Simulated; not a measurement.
# Zr2Te, r2SCAN: a self-consistent calculation at fixed positions

Program: an electronic-structure code (development build), plane waves with its own PAW datasets. The cell is a crystal's, with a point defect. It was generated, and needn't be a real material.

## Input

Lengths are in Å, energies in eV and positions fractional. Keys for the starting density, mixing and convergence are left out.

```yaml
crystal:
  lattice:
    - [-2.810359, -0.046588, 2.866122]
    - [2.897356, -0.107838, 2.953119]
    - [-0.06125, 5.78815, -0.154426]
  atoms:
    - { symbol: Zr, position: [0.035788, 0.044366, 0.983101] }
    - { symbol: Zr, position: [0.495381, 0.503536, 0.536965] }
    - { symbol: Te, position: [0.504545, 0.565341, 0.024563] }
kpoints:
  mp_grid: { grid: [5, 4, 3], shift: [0.0, 0.0, 0.5] }
magnetization:
  spin_polarized: false
scf:
  occupations: { method: fermi_dirac }
  lower_state_search: "off"
hamiltonian:
  pseudopotentials: { kind: paw }
  xc: r2scan
basis:
  ecutwfc: 500
```

## Result

- Free energy: -15384.1394 eV per cell, -5128.0465 eV per atom (its zero depends on the PAW datasets)
- Energy extrapolated to zero smearing: -15384.0761 eV per cell
- Valence electrons: 40
- k-points at the start of the run: 31
- Spin: not polarised

Electrons near each atom are the smooth valence density's integral over a sphere (radii in Å: Zr 1.40, Te 1.40). The spheres may overlap, only waves up to 11 Å⁻¹ are summed, and the values aren't ionic charges.

| Atom | Electrons |
|---|---|
| Zr 1 | 9.88 |
| Zr 2 | 9.69 |
| Te 3 | 14.40 |

Long-wave Fourier components of the smooth valence density, as the integral over the cell of the density times exp(-iG·r), in electrons:

| h k l | d, Å | Re | Im |
|---|---|---|---|
| 0 0 1 | 5.781 | 13.5 | 1.21 |
| 0 1 0 | 4.132 | -11.0 | 2.68 |
| 1 0 0 | 4.013 | -11.6 | -1.68 |
| 0 1 -1 | 3.448 | 2.61 | 1.55 |
| 1 0 -1 | 3.331 | 2.18 | -1.75 |
| 0 1 1 | 3.282 | 3.88 | 2.74 |
| 1 0 1 | 3.263 | 2.56 | -0.24 |
| 1 1 0 | 2.906 | 18.8 | -6.60 |
| 0 0 2 | 2.891 | 18.9 | -4.13 |
| 1 -1 0 | 2.853 | 19.3 | 3.89 |
| 1 1 -1 | 2.653 | 7.26 | -6.38 |
| 1 -1 1 | 2.579 | 7.86 | 3.41 |
| 1 1 1 | 2.543 | 6.32 | -5.24 |
| 1 -1 -1 | 2.538 | 6.94 | 2.52 |

This state isn't known to be the ground state.
